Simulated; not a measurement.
# Y2As2O8, r2SCAN: a self-consistent calculation at fixed positions

Program: an electronic-structure code (development build), plane waves with its own PAW datasets. The cell is a known structure type with other elements put in, at an estimated volume. It was generated, and needn't be a real material.

## Input

Lengths are in Å, energies in eV and positions fractional. Keys for the starting density, mixing and convergence are left out.

```yaml
crystal:
  lattice:
    - [-3.574398, 3.574398, 3.201074]
    - [3.574398, -3.574398, 3.201074]
    - [3.574398, 3.574398, -3.201074]
  atoms:
    - { symbol: "Y", position: [0.875, 0.125, 0.75] }
    - { symbol: "Y", position: [0.125, 0.875, 0.25] }
    - { symbol: As, position: [0.625, 0.375, 0.25] }
    - { symbol: As, position: [0.375, 0.625, 0.75] }
    - { symbol: O, position: [0.6319, 0.199, 0.4329] }
    - { symbol: O, position: [0.199, 0.2661, 0.5671] }
    - { symbol: O, position: [0.2661, 0.199, 0.0671] }
    - { symbol: O, position: [0.199, 0.6319, 0.9329] }
    - { symbol: O, position: [0.3681, 0.801, 0.5671] }
    - { symbol: O, position: [0.801, 0.3681, 0.0671] }
    - { symbol: O, position: [0.7339, 0.801, 0.9329] }
    - { symbol: O, position: [0.801, 0.7339, 0.4329] }
kpoints:
  mp_grid: { grid: [4, 4, 4], shift: [0.5, 0.5, 0.5] }
magnetization:
  spin_polarized: false
scf:
  occupations: { method: cold, width: 0.137 }
  lower_state_search: "off"
hamiltonian:
  pseudopotentials: { kind: paw }
  xc: r2scan
basis:
  ecutwfc: 500
```

## Result

- Free energy: -22007.7325 eV per cell, -1833.9777 eV per atom (its zero depends on the PAW datasets)
- Energy extrapolated to zero smearing: -22007.7325 eV per cell
- Valence electrons: 100
- k-points at the start of the run: 11
- Spin: not polarised

Electrons near each atom are the smooth valence density's integral over a sphere (radii in Å: Y 1.40, As 1.40, O 0.95). The spheres may overlap, only waves up to 11 Å⁻¹ are summed, and the values aren't ionic charges.

| Atom | Electrons |
|---|---|
| Y 1 | 8.79 |
| Y 2 | 8.79 |
| As 3 | 16.30 |
| As 4 | 16.30 |
| O 5 | 5.80 |
| O 6 | 5.80 |
| O 7 | 5.80 |
| O 8 | 5.80 |
| O 9 | 5.80 |
| O 10 | 5.80 |
| O 11 | 5.80 |
| O 12 | 5.80 |

Long-wave Fourier components of the smooth valence density, as its integral over the cell times exp(-iG·r), in electrons:

| h k l | d, Å | Re | Im |
|---|---|---|---|
| 0 1 0 | 4.769 | -7.96 | 0.00 |
| 0 1 -1 | 4.769 | 7.96 | 0.00 |
| 1 0 0 | 4.769 | -7.96 | 0.00 |
| 1 0 -1 | 4.769 | -7.96 | 0.00 |
| 1 -1 1 | 3.574 | -40.4 | 0.00 |
| 1 -1 -1 | 3.574 | 40.4 | 0.00 |
| 0 1 1 | 2.860 | -16.8 | 0.00 |
| 0 1 -2 | 2.860 | 16.8 | 0.00 |
| 1 0 1 | 2.860 | 16.8 | 0.00 |
| 1 0 -2 | 2.860 | 16.8 | 0.00 |
| 1 -2 0 | 2.860 | 16.8 | 0.00 |
| 1 -2 1 | 2.860 | 16.8 | 0.00 |
| 2 -1 0 | 2.860 | 16.8 | 0.00 |
| 2 -1 -1 | 2.860 | -16.8 | 0.00 |

This state isn't known to be the ground state.
